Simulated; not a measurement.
# Si2La2Ru2, BLYP: a self-consistent calculation at fixed positions

Program: an electronic-structure code (development build), plane waves with its own PAW datasets. The cell matches entry 1536459 of the Crystallography Open Database, at 1.001 times its volume per atom.

## Input

Lengths are in Å, energies in eV and positions fractional. Keys for the starting density, mixing and convergence are left out.

```yaml
crystal:
  lattice:
    - [4.21299935, 0.0, 0.0]
    - [0.0, 4.21299935, 0.0]
    - [0.0, 0.0, 7.08136058]
  atoms:
    - { symbol: Si, position: [0.25, 0.25, 0.175] }
    - { symbol: Si, position: [0.75, 0.75, 0.825] }
    - { symbol: La, position: [0.25, 0.25, 0.679] }
    - { symbol: La, position: [0.75, 0.75, 0.321] }
    - { symbol: Ru, position: [0.75, 0.25, 0.0] }
    - { symbol: Ru, position: [0.25, 0.75, 0.0] }
kpoints:
  mp_grid: { grid: [4, 4, 3], shift: [0.5, 0.5, 0.5] }
magnetization:
  spin_polarized: false
scf:
  occupations: { method: fermi_dirac, width: 0.0524 }
  lower_state_search: "off"
hamiltonian:
  pseudopotentials: { kind: paw }
  xc: blyp
basis:
  ecutwfc: 420
```

## Result

- Free energy: -25605.7973 eV per cell, -4267.6329 eV per atom (its zero depends on the PAW datasets)
- Energy extrapolated to zero smearing: -25605.7768 eV per cell
- Valence electrons: 62
- k-points at the start of the run: 6
- Spin: not polarised

Electrons near each atom are the smooth valence density's integral over a sphere (radii in Å: Si 1.40, La 1.40, Ru 1.40). The spheres may overlap, only waves up to 11 Å⁻¹ are summed, and the values aren't ionic charges.

| Atom | Electrons |
|---|---|
| Si 1 | 3.79 |
| Si 2 | 3.79 |
| La 3 | 8.32 |
| La 4 | 8.32 |
| Ru 5 | 15.44 |
| Ru 6 | 15.44 |

Long-wave Fourier components of the smooth valence density, as its integral over the cell times exp(-iG·r), in electrons:

| h k l | d, Å | Re | Im |
|---|---|---|---|
| 0 0 1 | 7.081 | 24.4 | 0.00 |
| 0 1 1 | 3.621 | 6.50 | 0.00 |
| 0 1 -1 | 3.621 | -6.50 | 0.00 |
| 1 0 1 | 3.621 | 6.50 | 0.00 |
| 1 0 -1 | 3.621 | -6.50 | 0.00 |
| 0 0 2 | 3.541 | 13.5 | 0.00 |
| 1 1 0 | 2.979 | 9.08 | 0.00 |
| 1 -1 0 | 2.979 | -9.08 | 0.00 |
| 1 1 1 | 2.746 | 20.1 | 0.00 |
| 1 1 -1 | 2.746 | 20.1 | 0.00 |
| 1 -1 1 | 2.746 | -20.1 | 0.00 |
| 1 -1 -1 | 2.746 | -20.1 | 0.00 |
| 0 1 2 | 2.711 | -6.35 | 0.00 |
| 0 1 -2 | 2.711 | 6.35 | 0.00 |

This state isn't known to be the ground state.
